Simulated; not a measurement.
# PbSi2, r2SCAN: a self-consistent calculation at fixed positions

Program: an electronic-structure code (development build), plane waves with its own PAW datasets. The cell is a known structure type with other elements put in, then strained and with its atoms displaced. It was generated, and needn't be a real material.

## Input

Lengths are in Å, energies in eV and positions fractional. Keys for the starting density, mixing and convergence are left out.

```yaml
crystal:
  lattice:
    - [3.060892, -0.032873, 0.021102]
    - [-0.032873, 3.136128, -0.018829]
    - [0.040287, -0.035946, 5.884075]
  atoms:
    - { symbol: Pb, position: [0.447022, 0.542559, 0.015905] }
    - { symbol: Si, position: [0.961128, 0.97453, 0.313717] }
    - { symbol: Si, position: [0.963781, 0.024784, 0.763955] }
kpoints:
  mp_grid: { grid: [6, 6, 3], shift: [0.0, 0.0, 0.0] }
magnetization:
  spin_polarized: false
scf:
  occupations: { method: tetrahedron }
  lower_state_search: "off"
hamiltonian:
  pseudopotentials: { kind: paw }
  xc: r2scan
basis:
  ecutwfc: 500
```

## Result

- Free energy: -13194.3848 eV per cell, -4398.1283 eV per atom (its zero depends on the PAW datasets)
- Valence electrons: 22
- k-points at the start of the run: 56
- Spin: not polarised

Electrons near each atom are the smooth valence density's integral over a sphere (radii in Å: Pb 1.40, Si 1.40). The spheres may overlap, only waves up to 11 Å⁻¹ are summed, and the values aren't ionic charges.

| Atom | Electrons |
|---|---|
| Pb 1 | 12.50 |
| Si 2 | 3.17 |
| Si 3 | 3.38 |

Long-wave Fourier components of the smooth valence density, as its integral over the cell times exp(-iG·r), in electrons:

| h k l | d, Å | Re | Im |
|---|---|---|---|
| 0 0 1 | 5.883 | 10.7 | -0.93 |
| 0 1 0 | 3.135 | -5.23 | 2.07 |
| 1 0 0 | 3.060 | -5.08 | -1.98 |
| 0 0 2 | 2.942 | 5.56 | -0.59 |
| 0 1 -1 | 2.781 | -7.24 | 1.01 |
| 0 1 1 | 2.753 | -6.31 | 2.46 |
| 1 0 1 | 2.730 | -6.74 | -1.53 |
| 1 0 -1 | 2.700 | -6.20 | -2.90 |
| 1 -1 0 | 2.213 | 4.59 | 2.96 |
| 1 1 0 | 2.167 | 5.21 | 0.40 |
| 0 1 -2 | 2.158 | -5.11 | 0.19 |
| 1 0 2 | 2.135 | -4.96 | -0.57 |
| 0 1 2 | 2.133 | -4.43 | 2.24 |
| 1 0 -2 | 2.107 | -4.16 | -2.49 |

This state isn't known to be the ground state.
